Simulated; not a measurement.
# I2Li2O4H7, r2SCAN: a self-consistent calculation at fixed positions

Program: an electronic-structure code (development build), plane waves with its own PAW datasets. The cell is a crystal's, with a point defect. It was generated, and needn't be a real material.

## Input

Lengths are in Å, energies in eV and positions fractional. Keys for the starting density, mixing and convergence are left out.

```yaml
crystal:
  lattice:
    - [5.584414, 0.001967, -0.030421]
    - [2.737324, 6.406673, -0.030889]
    - [1.117689, 3.126424, 6.260954]
  atoms:
    - { symbol: I, position: [0.294734, 0.126929, 0.204284] }
    - { symbol: I, position: [0.741785, 0.874132, 0.783239] }
    - { symbol: Li, position: [0.300807, 0.399267, 0.491935] }
    - { symbol: Li, position: [0.716431, 0.585707, 0.520886] }
    - { symbol: O, position: [0.971144, 0.718412, 0.296791] }
    - { symbol: O, position: [0.007426, 0.302744, 0.701572] }
    - { symbol: O, position: [0.617663, 0.485695, 0.286264] }
    - { symbol: O, position: [0.396873, 0.53665, 0.68896] }
    - { symbol: H, position: [0.975564, 0.724218, 0.175741] }
    - { symbol: H, position: [0.058406, 0.835025, 0.298794] }
    - { symbol: H, position: [0.941737, 0.174637, 0.704862] }
    - { symbol: H, position: [0.55504, 0.629064, 0.200815] }
    - { symbol: H, position: [0.427577, 0.390707, 0.820426] }
    - { symbol: H, position: [0.747811, 0.359881, 0.280824] }
    - { symbol: H, position: [0.273755, 0.623803, 0.73985] }
kpoints:
  mp_grid: { grid: [4, 3, 3], shift: [0.5, 0.0, 0.5] }
magnetization:
  spin_polarized: false
scf:
  occupations: { method: fermi_dirac, width: 0.0296 }
  lower_state_search: "off"
hamiltonian:
  pseudopotentials: { kind: paw }
  xc: r2scan
basis:
  ecutwfc: 500
```

## Result

- Free energy: -17854.7601 eV per cell, -1190.3173 eV per atom (its zero depends on the PAW datasets)
- Energy extrapolated to zero smearing: -17854.7418 eV per cell
- Valence electrons: 71
- k-points at the start of the run: 18
- Spin: not polarised

Electrons near each atom are the smooth valence density's integral over a sphere (radii in Å: I 1.40, Li 1.40, O 0.95, H 0.66). The spheres may overlap, only waves up to 11 Å⁻¹ are summed, and the values aren't ionic charges.

| Atom | Electrons |
|---|---|
| I 1 | 15.02 |
| I 2 | 15.06 |
| Li 3 | 2.69 |
| Li 4 | 3.03 |
| O 5 | 6.05 |
| O 6 | 5.64 |
| O 7 | 6.20 |
| O 8 | 6.10 |
| H 9 | 1.46 |
| H 10 | 0.74 |
| H 11 | 0.82 |
| H 12 | 1.41 |
| H 13 | 1.01 |
| H 14 | 1.19 |
| H 15 | 1.32 |

Long-wave Fourier components of the smooth valence density, as its integral over the cell times exp(-iG·r), in electrons:

| h k l | d, Å | Re | Im |
|---|---|---|---|
| 0 0 1 | 6.275 | -4.18 | -0.32 |
| 0 1 0 | 5.739 | 0.71 | 1.34 |
| 0 1 1 | 5.671 | 2.97 | -0.85 |
| 1 0 0 | 5.131 | -2.59 | 1.85 |
| 1 1 0 | 4.803 | -15.8 | 2.00 |
| 1 1 1 | 4.647 | -16.4 | 2.50 |
| 1 0 -1 | 4.044 | 14.2 | -2.87 |
| 1 0 1 | 3.904 | -16.0 | 1.39 |
| 0 1 -1 | 3.526 | 17.6 | -0.33 |
| 0 1 2 | 3.479 | -17.5 | -1.14 |
| 1 2 1 | 3.376 | -0.22 | -0.26 |
| 1 1 -1 | 3.312 | 3.24 | -1.41 |
| 1 -1 -1 | 3.300 | 33.7 | -2.12 |
| 1 -1 0 | 3.273 | 20.9 | -2.04 |

This state isn't known to be the ground state.
